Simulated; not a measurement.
# Ho2Cu4, PBE: a self-consistent calculation at fixed positions

Program: an electronic-structure code (development build), plane waves with its own PAW datasets. The cell is disordered. It was generated, and needn't be a real material.

## Input

Lengths are in Å, energies in eV and positions fractional. Keys for the starting density, mixing and convergence are left out.

```yaml
crystal:
  lattice:
    - [4.846229, -0.181824, -0.355186]
    - [-0.946947, 4.945602, -0.070504]
    - [-0.601228, -0.556198, 4.612485]
  atoms:
    - { symbol: Ho, position: [0.570517, 0.129664, 0.001166] }
    - { symbol: Ho, position: [0.188786, 0.426462, 0.29261] }
    - { symbol: Cu, position: [0.743617, 0.452369, 0.563136] }
    - { symbol: Cu, position: [0.046987, 0.164359, 0.733559] }
    - { symbol: Cu, position: [0.983682, 0.87391, 0.220863] }
    - { symbol: Cu, position: [0.609379, 0.875321, 0.480728] }
kpoints:
  mp_grid: { grid: [4, 4, 4], shift: [0.0, 0.5, 0.5] }
magnetization:
  spin_polarized: false
scf:
  occupations: { method: fermi_dirac }
  lower_state_search: "off"
hamiltonian:
  pseudopotentials: { kind: paw }
  xc: pbe
basis:
  ecutwfc: 420
```

## Result

- Free energy: -49132.9178 eV per cell, -8188.8196 eV per atom (its zero depends on the PAW datasets)
- Energy extrapolated to zero smearing: -49132.2489 eV per cell
- Valence electrons: 118
- k-points at the start of the run: 32
- Spin: not polarised

Electrons near each atom are the smooth valence density's integral over a sphere (radii in Å: Ho 1.40, Cu 1.40). The spheres may overlap, only waves up to 11 Å⁻¹ are summed, and the values aren't ionic charges.

| Atom | Electrons |
|---|---|
| Ho 1 | 19.18 |
| Ho 2 | 19.27 |
| Cu 3 | 18.61 |
| Cu 4 | 18.78 |
| Cu 5 | 18.56 |
| Cu 6 | 18.76 |

Long-wave Fourier components of the smooth valence density, as the integral over the cell of the density times exp(-iG·r), in electrons:

| h k l | d, Å | Re | Im |
|---|---|---|---|
| 0 1 0 | 4.848 | 12.8 | -15.8 |
| 1 0 0 | 4.617 | 10.2 | 15.8 |
| 0 0 1 | 4.538 | -18.4 | -11.8 |
| 1 -1 0 | 3.860 | 5.14 | 11.0 |
| 1 0 -1 | 3.679 | 11.1 | -8.76 |
| 0 1 -1 | 3.607 | -2.86 | -15.6 |
| 0 1 1 | 3.081 | 36.3 | -9.08 |
| 1 -1 -1 | 3.038 | -8.50 | -10.1 |
| 1 1 0 | 2.991 | -11.3 | 3.95 |
| 1 0 1 | 2.923 | -11.2 | -16.6 |
| 1 -1 1 | 2.851 | -5.55 | -14.6 |
| 1 1 -1 | 2.834 | -28.4 | 19.6 |
| 0 2 0 | 2.424 | 10.6 | 19.4 |
| 1 -2 0 | 2.409 | 3.37 | 0.22 |

This state isn't known to be the ground state. Spin polarisation was switched off, and a magnetic state may lie much lower.
